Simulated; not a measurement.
# SrCl2, r2SCAN: a self-consistent calculation at fixed positions

Program: an electronic-structure code (development build), plane waves with its own PAW datasets. The cell matches entry 9009042 of the Crystallography Open Database, at 1.037 times its volume per atom.

## Input

Lengths are in Å, energies in eV and positions fractional. Keys for the starting density, mixing and convergence are left out.

```yaml
crystal:
  lattice:
    - [0.0, 3.53070228, 3.53070228]
    - [3.53070228, 0.0, 3.53070228]
    - [3.53070228, 3.53070228, 0.0]
  atoms:
    - { symbol: Sr, position: [0.0, 0.0, 0.0] }
    - { symbol: Cl, position: [0.25, 0.25, 0.25] }
    - { symbol: Cl, position: [0.75, 0.75, 0.75] }
kpoints:
  mp_grid: { grid: [5, 5, 5], shift: [0.0, 0.0, 0.0] }
magnetization:
  spin_polarized: false
scf:
  occupations: { method: fermi_dirac }
  lower_state_search: "off"
hamiltonian:
  pseudopotentials: { kind: paw }
  xc: r2scan
basis:
  ecutwfc: 500
```

## Result

- Free energy: -5730.7079 eV per cell, -1910.2360 eV per atom (its zero depends on the PAW datasets)
- Energy extrapolated to zero smearing: -5730.7079 eV per cell
- Valence electrons: 24
- k-points at the start of the run: 10
- Spin: not polarised

Electrons near each atom are the smooth valence density's integral over a sphere (radii in Å: Sr 1.40, Cl 1.28). The spheres may overlap, only waves up to 11 Å⁻¹ are summed, and the values aren't ionic charges.

| Atom | Electrons |
|---|---|
| Sr 1 | 7.93 |
| Cl 2 | 6.27 |
| Cl 3 | 6.27 |

Long-wave Fourier components of the smooth valence density, as its integral over the cell times exp(-iG·r), in electrons:

| h k l | d, Å | Re | Im |
|---|---|---|---|
| 0 1 0 | 4.077 | 6.14 | 0.00 |
| 1 0 0 | 4.077 | 6.14 | 0.00 |
| 0 0 1 | 4.077 | 6.14 | 0.00 |
| 1 1 1 | 4.077 | 6.14 | 0.00 |
| 0 1 1 | 3.531 | -3.26 | 0.00 |
| 1 0 1 | 3.531 | -3.26 | 0.00 |
| 1 1 0 | 3.531 | -3.26 | 0.00 |
| 1 -1 0 | 2.497 | 8.75 | 0.00 |
| 0 1 -1 | 2.497 | 8.75 | 0.00 |
| 1 0 -1 | 2.497 | 8.75 | 0.00 |
| 1 2 1 | 2.497 | 8.75 | 0.00 |
| 2 1 1 | 2.497 | 8.75 | 0.00 |
| 1 1 2 | 2.497 | 8.75 | 0.00 |
| 1 -1 1 | 2.129 | 2.69 | 0.00 |

This state isn't known to be the ground state.
